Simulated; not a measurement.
# NHo, a composed functional: a self-consistent calculation at fixed positions

Program: an electronic-structure code (development build), plane waves with its own PAW datasets. The cell is a known structure type with other elements put in, at an estimated volume. It was generated, and needn't be a real material.

## Input

Lengths are in Å, energies in eV and positions fractional. Keys for the starting density, mixing and convergence are left out.

```yaml
crystal:
  lattice:
    - [0.0, 2.403207, 2.403207]
    - [2.403207, 0.0, 2.403207]
    - [2.403207, 2.403207, 0.0]
  atoms:
    - { symbol: "N", position: [0.0, 0.0, 0.0], spin: 0.0 }
    - { symbol: Ho, position: [0.5, 0.5, 0.5], spin: 4.0 }
kpoints:
  mp_grid: { grid: [6, 6, 6], shift: [0, 0, 0] }
magnetization:
  spin_polarized: true
scf:
  occupations: { method: fermi_dirac, width: 0.0264 }
hamiltonian:
  pseudopotentials: { kind: paw }
  xc:
    exchange: pbe
    correlation: pbe
    exx: { coeff: 0.396, omega: 0.292 }
basis:
  ecutwfc: 420
```

## Result

- Free energy: -11708.0252 eV per cell, -5854.0126 eV per atom (its zero depends on the PAW datasets)
- Energy extrapolated to zero smearing: -11708.0252 eV per cell
- Valence electrons: 26
- k-points at the start of the run: 16
- Spin: collinear
- Total spin moment of the cell: about 4.0 μB

Electrons near each atom are the smooth valence density's integral over a sphere (radii in Å: N 1.02, Ho 1.40). The spheres may overlap, only waves up to 11 Å⁻¹ are summed, and the values aren't ionic charges. The spin moments are the program's own, from other spheres that don't overlap.

| Atom | Electrons | Spin moment, μB |
|---|---|---|
| N 1 | 4.94 | -0.05 |
| Ho 2 | 18.96 | 3.99 |

Long-wave Fourier components of the smooth valence density, as its integral over the cell times exp(-iG·r), in electrons:

| h k l | d, Å | Re | Im |
|---|---|---|---|
| 0 0 1 | 2.775 | -9.38 | 0.00 |
| 0 1 0 | 2.775 | -9.38 | 0.00 |
| 1 0 0 | 2.775 | -9.38 | 0.00 |
| 1 1 1 | 2.775 | -9.38 | 0.00 |
| 0 1 1 | 2.403 | 14.1 | 0.00 |
| 1 0 1 | 2.403 | 14.1 | 0.00 |
| 1 1 0 | 2.403 | 14.1 | 0.00 |
| 0 1 -1 | 1.699 | 8.76 | 0.00 |
| 1 0 -1 | 1.699 | 8.76 | 0.00 |
| 1 1 2 | 1.699 | 8.76 | 0.00 |
| 1 2 1 | 1.699 | 8.76 | 0.00 |
| 1 -1 0 | 1.699 | 8.76 | 0.00 |
| 2 1 1 | 1.699 | 8.76 | 0.00 |
| 0 1 2 | 1.449 | -4.70 | 0.00 |

This state isn't known to be the ground state. An open f shell has many self-consistent states, and a run often ends in a higher one.
